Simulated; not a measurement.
# ZnF6Cl, HSE06: a self-consistent calculation at fixed positions

Program: an electronic-structure code (development build), plane waves with its own PAW datasets. The cell is a known structure type with other elements put in, then strained and with its atoms displaced. It was generated, and needn't be a real material.

## Input

Lengths are in Å, energies in eV and positions fractional. Keys for the starting density, mixing and convergence are left out.

```yaml
crystal:
  lattice:
    - [5.262214, 0.029761, -0.051125]
    - [-2.605333, 4.518538, 0.019288]
    - [-2.667607, 1.489869, 4.690256]
  atoms:
    - { symbol: Zn, position: [0.545029, 0.515486, 0.504426] }
    - { symbol: F, position: [0.42994, 0.004504, 0.222173] }
    - { symbol: F, position: [0.054741, 0.12792, 0.250811] }
    - { symbol: F, position: [0.81891, 0.606634, 0.266115] }
    - { symbol: F, position: [0.593264, 0.971789, 0.804244] }
    - { symbol: F, position: [0.939042, 0.792741, 0.712691] }
    - { symbol: F, position: [0.195853, 0.421111, 0.686219] }
    - { symbol: Cl, position: [0.020109, 0.978337, 0.967858] }
kpoints:
  mp_grid: { grid: [3, 3, 2], shift: [0, 0, 0] }
magnetization:
  spin_polarized: false
scf:
  occupations: { method: fermi_dirac, width: 0.032 }
hamiltonian:
  pseudopotentials: { kind: paw }
  xc: hse06
basis:
  ecutwfc: 420
```

## Result

The hybrid ran on the mesh above. Its free energy and density were then corrected to a 4×4×4 mesh, by adding the change that a PBE run showed between the two meshes.

- Free energy: -9234.7329 eV per cell, -1154.3416 eV per atom (its zero depends on the PAW datasets)
- Valence electrons: 61
- k-points at the start of the run: 10
- Spin: not polarised

Electrons near each atom are the smooth valence density's integral over a sphere (radii in Å: Zn 1.40, F 0.96, Cl 1.28). The spheres may overlap, only waves up to 11 Å⁻¹ are summed, and the values aren't ionic charges.

| Atom | Electrons |
|---|---|
| Zn 1 | 10.64 |
| F 2 | 6.60 |
| F 3 | 6.59 |
| F 4 | 6.63 |
| F 5 | 6.58 |
| F 6 | 6.68 |
| F 7 | 6.60 |
| Cl 8 | 6.04 |

Long-wave Fourier components of the smooth valence density, as its integral over the cell times exp(-iG·r), in electrons:

| h k l | d, Å | Re | Im |
|---|---|---|---|
| 0 0 1 | 4.666 | -6.57 | 0.25 |
| 1 -1 -1 | 4.328 | 1.78 | 1.07 |
| 1 0 0 | 4.324 | 0.80 | 2.93 |
| 0 1 0 | 4.316 | 2.74 | 4.87 |
| 1 0 -1 | 3.861 | 6.74 | -1.45 |
| 0 1 1 | 3.800 | 13.2 | -3.27 |
| 1 -1 0 | 3.776 | 14.4 | -3.24 |
| 1 -1 -2 | 2.790 | 8.30 | 1.92 |
| 0 1 -1 | 2.774 | 19.2 | 1.74 |
| 1 0 1 | 2.755 | 6.74 | -0.88 |
| 1 1 0 | 2.633 | -6.30 | -1.38 |
| 2 -1 -1 | 2.631 | -3.23 | -2.28 |
| 1 -2 -1 | 2.608 | 1.05 | 3.07 |
| 1 0 -2 | 2.407 | -4.26 | 3.00 |

This state isn't known to be the ground state.
